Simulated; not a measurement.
# Ge2Ce2Co2, a composed functional: a self-consistent calculation at fixed positions

Program: an electronic-structure code (development build), plane waves with its own PAW datasets. The cell is a known structure type with other elements put in, at an estimated volume. It was generated, and needn't be a real material.

## Input

Lengths are in Å, energies in eV and positions fractional. Keys for the starting density, mixing and convergence are left out.

```yaml
crystal:
  lattice:
    - [4.23540648, 0.0, 0.0]
    - [0.0, 4.23540648, 0.0]
    - [0.0, 0.0, 6.94136097]
  atoms:
    - { symbol: Ge, position: [0.0, 0.5, 0.81] }
    - { symbol: Ge, position: [0.5, 0.0, 0.19] }
    - { symbol: Ce, position: [0.0, 0.5, 0.31] }
    - { symbol: Ce, position: [0.5, 0.0, 0.69] }
    - { symbol: Co, position: [0.0, 0.0, 0.0] }
    - { symbol: Co, position: [0.5, 0.5, 0.0] }
kpoints:
  mp_grid: { grid: [4, 4, 3], shift: [0.0, 0.0, 0.5] }
magnetization:
  spin_polarized: false
scf:
  occupations: { method: fermi_dirac, width: 0.0149 }
  lower_state_search: "off"
hamiltonian:
  pseudopotentials: { kind: paw }
  xc:
    exchange: { pbe: { weight: 1.0, kappa: 1.022, mu: 0.1721 } }
    correlation: pbe
basis:
  ecutwfc: 420
```

## Result

- Free energy: -31826.1823 eV per cell, -5304.3637 eV per atom (its zero depends on the PAW datasets)
- Energy extrapolated to zero smearing: -31826.1672 eV per cell
- Valence electrons: 86
- k-points at the start of the run: 12
- Spin: not polarised

Electrons near each atom are the smooth valence density's integral over a sphere (radii in Å: Ge 1.40, Ce 1.40, Co 1.39). The spheres may overlap, only waves up to 11 Å⁻¹ are summed, and the values aren't ionic charges.

| Atom | Electrons |
|---|---|
| Ge 1 | 13.16 |
| Ge 2 | 13.16 |
| Ce 3 | 9.36 |
| Ce 4 | 9.36 |
| Co 5 | 16.76 |
| Co 6 | 16.76 |

Long-wave Fourier components of the smooth valence density, as its integral over the cell times exp(-iG·r), in electrons:

| h k l | d, Å | Re | Im |
|---|---|---|---|
| 0 0 1 | 6.941 | 34.3 | 0.00 |
| 0 1 1 | 3.615 | 0.00 | -8.70 |
| 0 1 -1 | 3.615 | 0.00 | 8.70 |
| 1 0 1 | 3.615 | 0.00 | 8.70 |
| 1 0 -1 | 3.615 | 0.00 | -8.70 |
| 0 0 2 | 3.471 | 3.14 | 0.00 |
| 1 1 0 | 2.995 | -3.09 | 0.00 |
| 1 -1 0 | 2.995 | -3.09 | 0.00 |
| 1 1 1 | 2.750 | 20.2 | 0.00 |
| 1 1 -1 | 2.750 | 20.2 | 0.00 |
| 1 -1 1 | 2.750 | 20.2 | 0.00 |
| 1 -1 -1 | 2.750 | 20.2 | 0.00 |
| 0 1 2 | 2.684 | 0.00 | -17.3 |
| 0 1 -2 | 2.684 | 0.00 | 17.3 |

This state isn't known to be the ground state.
